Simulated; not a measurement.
# W2Sr4O12Co2, PBE: a self-consistent calculation at fixed positions

Program: an electronic-structure code (development build), plane waves with its own PAW datasets. The cell is a slab in vacuum. It was generated, and needn't be a real material.

## Input

Lengths are in Å, energies in eV and positions fractional. Keys for the starting density, mixing and convergence are left out.

```yaml
crystal:
  lattice:
    - [5.426982, 0.0, 0.0]
    - [-2.713672, -4.700038, 0.0]
    - [0.0, 0.0, 24.82145925]
  atoms:
    - { symbol: W, position: [0.300348, 0.704418, 0.47616576], spin: 1.0 }
    - { symbol: W, position: [0.609684, 0.368124, 0.65755438], spin: 1.0 }
    - { symbol: Sr, position: [0.291526, 0.713585, 0.34564754] }
    - { symbol: Sr, position: [0.616387, 0.361876, 0.5232711] }
    - { symbol: Sr, position: [0.941466, 0.03814, 0.43268933] }
    - { symbol: Sr, position: [0.289914, 0.70791, 0.61105571] }
    - { symbol: O, position: [0.782698, 0.200701, 0.34244562] }
    - { symbol: O, position: [0.123808, 0.866777, 0.52340818] }
    - { symbol: O, position: [0.462518, 0.043654, 0.43078781] }
    - { symbol: O, position: [0.776178, 0.689435, 0.61277662] }
    - { symbol: O, position: [0.449382, 0.526423, 0.43248834] }
    - { symbol: O, position: [0.778665, 0.203949, 0.61146973] }
    - { symbol: O, position: [0.784192, 0.690377, 0.34543451] }
    - { symbol: O, position: [0.123231, 0.365525, 0.52313865] }
    - { symbol: O, position: [0.295517, 0.20308, 0.34559845] }
    - { symbol: O, position: [0.629225, 0.880861, 0.52173544] }
    - { symbol: O, position: [0.967963, 0.548049, 0.43499282] }
    - { symbol: O, position: [0.288668, 0.211427, 0.61017766] }
    - { symbol: Co, position: [0.627161, 0.37813, 0.38797084], spin: -3.0 }
    - { symbol: Co, position: [0.96694, 0.037444, 0.56495346], spin: -3.0 }
kpoints:
  mp_grid: { grid: [4, 4, 1], shift: [0.0, 0.0, 0.0] }
magnetization:
  spin_polarized: true
scf:
  occupations: { method: fermi_dirac }
hamiltonian:
  pseudopotentials: { kind: paw }
  xc: pbe
efield:
  axis: 3
  dipole_correction: true
basis:
  ecutwfc: 420
```

## Result

- Free energy: -52012.1543 eV per cell, -2600.6077 eV per atom (its zero depends on the PAW datasets)
- Energy extrapolated to zero smearing: -52011.9831 eV per cell
- Valence electrons: 174
- k-points at the start of the run: 10
- Spin: collinear
- Total spin moment of the cell: about -2.0 μB

Electrons near each atom are the smooth valence density's integral over a sphere (radii in Å: W 1.40, Sr 1.40, O 0.95, Co 1.39). The spheres may overlap, only waves up to 11 Å⁻¹ are summed, and the values aren't ionic charges. The spin moments are the program's own, from other spheres that don't overlap.

| Atom | Electrons | Spin moment, μB |
|---|---|---|
| W 1 | 13.60 | 0.03 |
| W 2 | 12.81 | 0.57 |
| Sr 3 | 8.02 | 0.00 |
| Sr 4 | 8.09 | 0.00 |
| Sr 5 | 8.09 | 0.00 |
| Sr 6 | 8.06 | 0.02 |
| O 7 | 5.46 | -0.21 |
| O 8 | 5.79 | -0.07 |
| O 9 | 5.77 | -0.01 |
| O 10 | 5.73 | 0.01 |
| O 11 | 5.81 | -0.01 |
| O 12 | 5.69 | 0.03 |
| O 13 | 5.51 | -0.28 |
| O 14 | 5.79 | -0.07 |
| O 15 | 5.48 | -0.21 |
| O 16 | 5.80 | -0.06 |
| O 17 | 5.80 | -0.01 |
| O 18 | 5.74 | -0.01 |
| Co 19 | 17.99 | -0.88 |
| Co 20 | 17.77 | -2.10 |

Long-wave Fourier components of the smooth valence density, as its integral over the cell times exp(-iG·r), in electrons:

| h k l | d, Å | Re | Im |
|---|---|---|---|
| 0 0 1 | 24.822 | -139 | -7.30 |
| 0 0 2 | 12.411 | 60.1 | 7.20 |
| 0 0 3 | 8.274 | 11.1 | 0.99 |
| 0 0 4 | 6.205 | -37.7 | -10.2 |
| 0 0 5 | 4.964 | 23.0 | 12.0 |
| 0 1 0 | 4.700 | -6.30 | -11.2 |
| 1 -1 0 | 4.700 | 3.27 | -12.7 |
| 1 0 0 | 4.700 | -8.83 | 9.59 |
| 0 1 1 | 4.618 | 4.34 | 11.7 |
| 0 1 -1 | 4.618 | -1.11 | -0.12 |
| 1 -1 1 | 4.618 | -5.14 | 12.3 |
| 1 -1 -1 | 4.618 | -0.80 | -1.73 |
| 1 0 1 | 4.618 | 1.93 | 1.19 |
| 1 0 -1 | 4.618 | 4.67 | -10.2 |

This state isn't known to be the ground state.
